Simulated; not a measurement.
# KV2P2, r2SCAN: a self-consistent calculation at fixed positions

Program: an electronic-structure code (development build), plane waves with its own PAW datasets. The cell is a known structure type with other elements put in, at an estimated volume. It was generated, and needn't be a real material.

## Input

Lengths are in Å, energies in eV and positions fractional. Keys for the starting density, mixing and convergence are left out.

```yaml
crystal:
  lattice:
    - [0.0, 3.946806, 0.0]
    - [3.946806, 0.0, 0.0]
    - [1.973403, 1.973403, -6.597995]
  atoms:
    - { symbol: K, position: [0.0, 0.0, 0.0] }
    - { symbol: V, position: [0.75, 0.25, 0.5], spin: 2.0 }
    - { symbol: V, position: [0.25, 0.75, 0.5], spin: -2.0 }
    - { symbol: P, position: [0.36, 0.36, 0.28] }
    - { symbol: P, position: [0.64, 0.64, 0.72] }
kpoints:
  mp_grid: { grid: [5, 5, 3], shift: [0.0, 0.0, 0.0] }
magnetization:
  spin_polarized: true
scf:
  occupations: { method: fermi_dirac, width: 0.1354 }
hamiltonian:
  pseudopotentials: { kind: paw }
  xc: r2scan
basis:
  ecutwfc: 500
```

## Result

- Free energy: -8898.2712 eV per cell, -1779.6542 eV per atom (its zero depends on the PAW datasets)
- Energy extrapolated to zero smearing: -8898.1812 eV per cell
- Valence electrons: 45
- k-points at the start of the run: 24
- Spin: collinear
- Total spin moment of the cell: about 0.0 μB

Electrons near each atom are the smooth valence density's integral over a sphere (radii in Å: K 1.40, V 1.40, P 1.39). The spheres may overlap, only waves up to 11 Å⁻¹ are summed, and the values aren't ionic charges. The spin moments are the program's own, from other spheres that don't overlap.

| Atom | Electrons | Spin moment, μB |
|---|---|---|
| K 1 | 7.86 | 0.00 |
| V 2 | 12.26 | 1.20 |
| V 3 | 12.26 | -1.20 |
| P 4 | 4.70 | 0.00 |
| P 5 | 4.70 | 0.00 |

Long-wave Fourier components of the smooth valence density, as its integral over the cell times exp(-iG·r), in electrons:

| h k l | d, Å | Re | Im |
|---|---|---|---|
| 0 0 1 | 6.598 | -17.2 | 0.00 |
| 0 1 0 | 3.781 | 2.58 | 0.00 |
| 0 1 1 | 3.781 | 2.58 | 0.00 |
| 1 0 0 | 3.781 | 2.58 | 0.00 |
| 1 0 1 | 3.781 | 2.58 | 0.00 |
| 0 0 2 | 3.299 | 19.1 | 0.00 |
| 0 1 2 | 2.938 | 8.01 | 0.00 |
| 0 1 -1 | 2.938 | 8.01 | 0.00 |
| 1 0 2 | 2.938 | 8.01 | 0.00 |
| 1 0 -1 | 2.938 | 8.01 | 0.00 |
| 1 1 1 | 2.791 | -7.93 | 0.00 |
| 1 -1 0 | 2.791 | -7.93 | 0.00 |
| 1 1 0 | 2.570 | 18.5 | 0.00 |
| 1 1 2 | 2.570 | 18.5 | 0.00 |

This state isn't known to be the ground state.
